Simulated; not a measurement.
# NaNbO3, a composed functional: a self-consistent calculation at fixed positions

Program: an electronic-structure code (development build), plane waves with its own PAW datasets. The cell is strained, with displaced atoms. It was generated, and needn't be a real material.

## Input

Lengths are in Å, energies in eV and positions fractional. Keys for the starting density, mixing and convergence are left out.

```yaml
crystal:
  lattice:
    - [3.865265, 0.006151, -0.022013]
    - [0.006151, 3.900671, -0.008225]
    - [-0.022013, -0.008225, 3.918369]
  atoms:
    - { symbol: Na, position: [0.010318, 0.998376, 0.009835], spin: 0.0 }
    - { symbol: Nb, position: [0.503311, 0.499779, 0.499528], spin: 1.0 }
    - { symbol: O, position: [0.489282, 0.503956, 0.991803], spin: 0.0 }
    - { symbol: O, position: [0.998199, 0.50075, 0.487665], spin: 0.0 }
    - { symbol: O, position: [0.500066, 0.997535, 0.520086], spin: 0.0 }
kpoints:
  mp_grid: { grid: [3, 3, 3], shift: [0, 0, 0] }
magnetization:
  spin_polarized: true
scf:
  occupations: { method: fermi_dirac }
hamiltonian:
  pseudopotentials: { kind: paw }
  xc: { preset: r2scan0, exx: 0.306 }
basis:
  ecutwfc: 500
```

## Result

The hybrid ran on the mesh above. Its free energy and density were then corrected to a 5×5×5 mesh, by adding the change that an r2SCAN run showed between the two meshes.

- Free energy: -7760.6987 eV per cell, -1552.1397 eV per atom (its zero depends on the PAW datasets)
- Valence electrons: 40
- k-points at the start of the run: 14
- Spin: collinear, with every site's spin moment under 0.01 μB

Electrons near each atom are the smooth valence density's integral over a sphere (radii in Å: Na 1.40, Nb 1.40, O 0.95). The spheres may overlap, only waves up to 11 Å⁻¹ are summed, and the values aren't ionic charges.

| Atom | Electrons |
|---|---|
| Na 1 | 8.22 |
| Nb 2 | 12.18 |
| O 3 | 5.86 |
| O 4 | 5.89 |
| O 5 | 5.86 |

Long-wave Fourier components of the smooth valence density, as the integral over the cell of the density times exp(-iG·r), in electrons:

| h k l | d, Å | Re | Im |
|---|---|---|---|
| 0 0 1 | 3.918 | -6.10 | 0.05 |
| 0 1 0 | 3.901 | -6.12 | 0.30 |
| 1 0 0 | 3.865 | -6.07 | -0.59 |
| 0 1 -1 | 2.770 | 8.07 | -0.18 |
| 1 0 -1 | 2.767 | 8.01 | 0.59 |
| 0 1 1 | 2.759 | 8.03 | 0.36 |
| 1 1 0 | 2.750 | 7.98 | -0.39 |
| 1 -1 0 | 2.741 | 7.94 | -0.23 |
| 1 0 1 | 2.736 | 7.93 | -2.36 |
| 1 1 -1 | 2.263 | 12.0 | 0.36 |
| 1 -1 -1 | 2.252 | 11.9 | 0.35 |
| 1 -1 1 | 2.241 | 11.8 | -0.36 |
| 1 1 1 | 2.239 | 11.8 | -0.35 |
| 0 0 2 | 1.959 | 17.6 | -0.59 |

This state isn't known to be the ground state.
